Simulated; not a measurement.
# P2Co2Nb8, r2SCAN: a self-consistent calculation at fixed positions

Program: an electronic-structure code (development build), plane waves with its own PAW datasets. The cell is disordered. It was generated, and needn't be a real material.

## Input

Lengths are in Å, energies in eV and positions fractional. Keys for the starting density, mixing and convergence are left out.

```yaml
crystal:
  lattice:
    - [5.057262, 0.929852, 0.019332]
    - [-0.379025, 5.755453, 0.148612]
    - [-0.789917, -0.039461, 6.800893]
  atoms:
    - { symbol: P, position: [0.698492, 0.936101, 0.692861] }
    - { symbol: P, position: [0.785281, 0.319548, 0.69181] }
    - { symbol: Co, position: [0.501667, 0.630326, 0.60248] }
    - { symbol: Co, position: [0.406966, 0.220494, 0.556568] }
    - { symbol: Nb, position: [0.996106, 0.699452, 0.507909] }
    - { symbol: Nb, position: [0.778914, 0.655117, 0.127386] }
    - { symbol: Nb, position: [0.839066, 0.100599, 0.002725] }
    - { symbol: Nb, position: [0.385553, 0.031047, 0.185633] }
    - { symbol: Nb, position: [0.341926, 0.504293, 0.263028] }
    - { symbol: Nb, position: [0.250312, 0.941413, 0.797066] }
    - { symbol: Nb, position: [0.943104, 0.253841, 0.375935] }
    - { symbol: Nb, position: [0.136144, 0.493931, 0.876882] }
kpoints:
  mp_grid: { grid: [4, 3, 3], shift: [0.0, 0.0, 0.5] }
magnetization:
  spin_polarized: false
scf:
  occupations: { method: fermi_dirac }
  lower_state_search: "off"
hamiltonian:
  pseudopotentials: { kind: paw }
  xc: r2scan
basis:
  ecutwfc: 500
```

## Result

- Free energy: -48286.7606 eV per cell, -4023.8967 eV per atom (its zero depends on the PAW datasets)
- Energy extrapolated to zero smearing: -48286.5641 eV per cell
- Valence electrons: 148
- k-points at the start of the run: 19
- Spin: not polarised

Electrons near each atom are the smooth valence density's integral over a sphere (radii in Å: P 1.39, Co 1.39, Nb 1.40). The spheres may overlap, only waves up to 11 Å⁻¹ are summed, and the values aren't ionic charges.

| Atom | Electrons |
|---|---|
| P 1 | 5.40 |
| P 2 | 5.44 |
| Co 3 | 17.24 |
| Co 4 | 17.30 |
| Nb 5 | 11.64 |
| Nb 6 | 11.48 |
| Nb 7 | 11.68 |
| Nb 8 | 11.35 |
| Nb 9 | 11.60 |
| Nb 10 | 11.60 |
| Nb 11 | 11.54 |
| Nb 12 | 11.48 |

Long-wave Fourier components of the smooth valence density, as its integral over the cell times exp(-iG·r), in electrons:

| h k l | d, Å | Re | Im |
|---|---|---|---|
| 0 0 1 | 6.799 | -15.8 | 4.14 |
| 0 1 0 | 5.726 | -7.78 | -2.24 |
| 1 0 0 | 5.074 | -7.83 | -12.2 |
| 0 1 1 | 4.471 | 6.37 | 6.00 |
| 1 0 -1 | 4.310 | 9.27 | 12.1 |
| 0 1 -1 | 4.294 | 18.0 | 0.37 |
| 1 1 0 | 4.045 | -5.50 | 0.86 |
| 1 0 1 | 3.860 | 22.0 | 2.64 |
| 1 -1 0 | 3.590 | 3.64 | 0.63 |
| 1 1 -1 | 3.576 | -1.93 | -9.38 |
| 0 0 2 | 3.400 | 6.65 | -18.0 |
| 1 1 1 | 3.385 | -1.06 | 3.62 |
| 1 -1 -1 | 3.325 | -12.5 | 10.8 |
| 1 -1 1 | 3.043 | -8.23 | 6.48 |

This state isn't known to be the ground state.
